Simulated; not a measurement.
# Hg3Au3Br3, a composed functional: a self-consistent calculation at fixed positions

Program: an electronic-structure code (development build), plane waves with its own PAW datasets. The cell is a known structure type with other elements put in, at an estimated volume. It was generated, and needn't be a real material.

## Input

Lengths are in Å, energies in eV and positions fractional. Keys for the starting density, mixing and convergence are left out.

```yaml
crystal:
  lattice:
    - [3.913299, 6.778031, 0.0]
    - [-3.913299, 6.778031, 0.0]
    - [0.0, 0.0, 4.140273]
  atoms:
    - { symbol: Hg, position: [0.75076, 0.24924, 0.5] }
    - { symbol: Hg, position: [0.24924, 0.0, 0.5] }
    - { symbol: Hg, position: [0.0, 0.75076, 0.5] }
    - { symbol: Au, position: [0.0, 0.0, 0.0] }
    - { symbol: Br, position: [0.40929, 0.59071, 0.0] }
    - { symbol: Br, position: [0.59071, 0.0, 0.0] }
    - { symbol: Br, position: [0.0, 0.40929, 0.0] }
    - { symbol: Au, position: [0.6667, 0.6666, 0.5] }
    - { symbol: Au, position: [0.3333, 0.3334, 0.5] }
kpoints:
  mp_grid: { grid: [3, 3, 4], shift: [0.0, 0.0, 0.0] }
magnetization:
  spin_polarized: false
scf:
  occupations: { method: tetrahedron }
  lower_state_search: "off"
hamiltonian:
  pseudopotentials: { kind: paw }
  xc:
    exchange: { pbe: { weight: 1.0, kappa: 0.503, mu: 0.2019 } }
    correlation: pbesol
basis:
  ecutwfc: 420
```

## Result

- Free energy: -89052.8934 eV per cell, -9894.7659 eV per atom (its zero depends on the PAW datasets)
- Valence electrons: 138
- k-points at the start of the run: 12
- Spin: not polarised

Electrons near each atom are the smooth valence density's integral over a sphere (radii in Å: Hg 1.40, Au 1.40, Br 1.40). The spheres may overlap, only waves up to 11 Å⁻¹ are summed, and the values aren't ionic charges.

| Atom | Electrons |
|---|---|
| Hg 1 | 18.51 |
| Hg 2 | 18.50 |
| Hg 3 | 18.51 |
| Au 4 | 17.75 |
| Br 5 | 5.93 |
| Br 6 | 5.93 |
| Br 7 | 5.93 |
| Au 8 | 17.58 |
| Au 9 | 17.58 |

Long-wave Fourier components of the smooth valence density, as its integral over the cell times exp(-iG·r), in electrons:

| h k l | d, Å | Re | Im |
|---|---|---|---|
| 0 1 0 | 6.778 | 14.1 | 0.00 |
| 1 0 0 | 6.778 | 14.1 | 0.00 |
| 1 1 0 | 6.778 | 14.1 | 0.00 |
| 0 0 1 | 4.140 | -47.4 | 0.00 |
| 1 2 0 | 3.913 | 22.3 | -21.5 |
| 1 -1 0 | 3.913 | 22.3 | -21.5 |
| 2 1 0 | 3.913 | 22.3 | 21.5 |
| 0 1 1 | 3.533 | 9.81 | 0.00 |
| 0 1 -1 | 3.533 | 9.81 | 0.00 |
| 1 0 1 | 3.533 | 9.79 | 0.00 |
| 1 0 -1 | 3.533 | 9.79 | 0.00 |
| 1 1 1 | 3.533 | 9.79 | 0.00 |
| 1 1 -1 | 3.533 | 9.79 | 0.00 |
| 0 2 0 | 3.389 | -7.35 | 0.00 |

This state isn't known to be the ground state.
